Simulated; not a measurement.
# C2O2NH5, PBE: a self-consistent calculation at fixed positions

Program: an electronic-structure code (development build), plane waves with its own PAW datasets. The system is an isolated atom, molecule or cluster in a periodic box.

## Input

Lengths are in Å, energies in eV and positions fractional. Keys for the starting density, mixing and convergence are left out.

```yaml
crystal:
  lattice:
    - [11.249207, 0.0, 0.0]
    - [0.0, 11.532899, 0.0]
    - [0.0, 0.0, 10.595187]
  atoms:
    - { symbol: C, position: [0.437465401, 0.587273667, 0.547695996] }
    - { symbol: O, position: [0.452459707, 0.491358684, 0.614615718] }
    - { symbol: C, position: [0.463764189, 0.400709947, 0.517946559] }
    - { symbol: O, position: [0.38808281, 0.366947638, 0.446642082] }
    - { symbol: "N", position: [0.569664854, 0.347756762, 0.519745606] }
    - { symbol: H, position: [0.356526784, 0.579131335, 0.490072743] }
    - { symbol: H, position: [0.510271866, 0.613933069, 0.495091936] }
    - { symbol: H, position: [0.426121185, 0.652243238, 0.621465511] }
    - { symbol: H, position: [0.376215036, 0.420851045, 0.378534489] }
    - { symbol: H, position: [0.643473216, 0.372087803, 0.561693546] }
kpoints:
  mp_grid: { grid: [1, 1, 1], shift: [0.0, 0.0, 0.0] }
magnetization:
  spin_polarized: true
scf:
  occupations: { method: fermi_dirac }
hamiltonian:
  pseudopotentials: { kind: paw }
  xc: pbe
total_charge: -1
basis:
  ecutwfc: 420
```

## Result

- Free energy: -2098.1591 eV per cell, -209.8159 eV per atom (its zero depends on the PAW datasets)
- Energy extrapolated to zero smearing: -2098.0856 eV per cell
- Valence electrons: 31
- k-points at the start of the run: 1
- Spin: collinear, with every site's spin moment under 0.01 μB

Electrons near each atom are the smooth valence density's integral over a sphere (radii in Å: C 1.06, O 0.95, N 1.02, H 0.66). The spheres may overlap, only waves up to 11 Å⁻¹ are summed, and the values aren't ionic charges.

| Atom | Electrons |
|---|---|
| C 1 | 5.13 |
| O 2 | 6.03 |
| C 3 | 5.60 |
| O 4 | 6.24 |
| N 5 | 5.34 |
| H 6 | 0.88 |
| H 7 | 0.96 |
| H 8 | 0.89 |
| H 9 | 1.05 |
| H 10 | 1.01 |

Long-wave Fourier components of the smooth valence density, as its integral over the cell times exp(-iG·r), in electrons:

| h k l | d, Å | Re | Im |
|---|---|---|---|
| 0 1 0 | 11.533 | -22.8 | -8.27 |
| 1 0 0 | 11.249 | -25.6 | -6.84 |
| 0 0 1 | 10.595 | -26.4 | 4.30 |
| 1 1 0 | 8.053 | 19.3 | 12.5 |
| 1 -1 0 | 8.053 | 19.3 | -0.89 |
| 0 1 1 | 7.802 | 17.9 | 3.69 |
| 0 1 -1 | 7.802 | 21.1 | 12.0 |
| 1 0 1 | 7.713 | 22.1 | 1.17 |
| 1 0 -1 | 7.713 | 22.6 | 10.0 |
| 1 1 1 | 6.411 | -15.7 | -5.25 |
| 1 1 -1 | 6.411 | -17.7 | -16.9 |
| 1 -1 1 | 6.411 | -18.0 | 3.95 |
| 1 -1 -1 | 6.411 | -15.2 | -0.92 |
| 0 2 0 | 5.766 | 6.55 | 9.50 |

This state isn't known to be the ground state.
